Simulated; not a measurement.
# S8Li4Ta4, PBE: a self-consistent calculation at fixed positions

Program: an electronic-structure code (development build), plane waves with its own PAW datasets. The cell is a slab in vacuum. It was generated, and needn't be a real material.

## Input

Lengths are in Å, energies in eV and positions fractional. Keys for the starting density, mixing and convergence are left out.

```yaml
crystal:
  lattice:
    - [13.028742, 0.0, 0.0]
    - [-0.006326, 3.342255, 0.0]
    - [0.0, 0.0, 21.79194116]
  atoms:
    - { symbol: S, position: [0.126896, 0.553951, 0.43383535] }
    - { symbol: S, position: [0.128287, 0.090534, 0.56112221] }
    - { symbol: S, position: [0.629966, 0.047775, 0.47804842] }
    - { symbol: S, position: [0.623014, 0.590839, 0.60994755] }
    - { symbol: S, position: [0.370622, 0.580141, 0.42892335] }
    - { symbol: S, position: [0.371959, 0.075547, 0.56713191] }
    - { symbol: S, position: [0.875059, 0.082996, 0.47657463] }
    - { symbol: S, position: [0.870365, 0.552585, 0.60571772] }
    - { symbol: Li, position: [0.9898, 0.102125, 0.39422882] }
    - { symbol: Li, position: [0.003897, 0.591441, 0.5234591] }
    - { symbol: Li, position: [0.497968, 0.075469, 0.39290649] }
    - { symbol: Li, position: [0.502928, 0.568028, 0.51839756] }
    - { symbol: Ta, position: [0.254506, 0.078753, 0.39055389] }
    - { symbol: Ta, position: [0.252651, 0.580683, 0.5272193] }
    - { symbol: Ta, position: [0.748335, 0.090965, 0.39005245] }
    - { symbol: Ta, position: [0.758657, 0.54577, 0.52220167] }
kpoints:
  mp_grid: { grid: [2, 5, 1], shift: [0.5, 0.0, 0.0] }
magnetization:
  spin_polarized: false
scf:
  occupations: { method: gaussian, width: 0.0644 }
  lower_state_search: "off"
hamiltonian:
  pseudopotentials: { kind: paw }
  xc: pbe
efield:
  axis: 3
  dipole_correction: true
basis:
  ecutwfc: 420
```

## Result

- Free energy: -47770.8276 eV per cell, -2985.6767 eV per atom (its zero depends on the PAW datasets)
- Energy extrapolated to zero smearing: -47770.8101 eV per cell
- Valence electrons: 112
- k-points at the start of the run: 5
- Spin: not polarised

Electrons near each atom are the smooth valence density's integral over a sphere (radii in Å: S 1.32, Li 1.40, Ta 1.40). The spheres may overlap, only waves up to 11 Å⁻¹ are summed, and the values aren't ionic charges.

| Atom | Electrons |
|---|---|
| S 1 | 5.48 |
| S 2 | 5.45 |
| S 3 | 5.51 |
| S 4 | 5.03 |
| S 5 | 5.61 |
| S 6 | 5.41 |
| S 7 | 5.58 |
| S 8 | 5.21 |
| Li 9 | 2.67 |
| Li 10 | 2.93 |
| Li 11 | 2.65 |
| Li 12 | 2.84 |
| Ta 13 | 11.19 |
| Ta 14 | 11.20 |
| Ta 15 | 10.91 |
| Ta 16 | 11.28 |

Long-wave Fourier components of the smooth valence density, as its integral over the cell times exp(-iG·r), in electrons:

| h k l | d, Å | Re | Im |
|---|---|---|---|
| 0 0 1 | 21.792 | -97.9 | -9.63 |
| 1 0 0 | 13.029 | -0.02 | 0.03 |
| 1 0 1 | 11.182 | -3.94 | 0.61 |
| 1 0 -1 | 11.182 | 3.33 | 0.28 |
| 0 0 2 | 10.896 | 62.9 | 13.0 |
| 1 0 2 | 8.358 | 5.81 | -1.56 |
| 1 0 -2 | 8.358 | -3.74 | -0.92 |
| 0 0 3 | 7.264 | -23.4 | -7.82 |
| 2 0 0 | 6.514 | -34.9 | 2.09 |
| 1 0 3 | 6.345 | -4.21 | 1.43 |
| 1 0 -3 | 6.345 | 0.94 | 0.53 |
| 2 0 1 | 6.242 | 30.6 | 6.18 |
| 2 0 -1 | 6.242 | 29.7 | -9.84 |
| 2 0 2 | 5.591 | -19.0 | -9.57 |

This state isn't known to be the ground state.
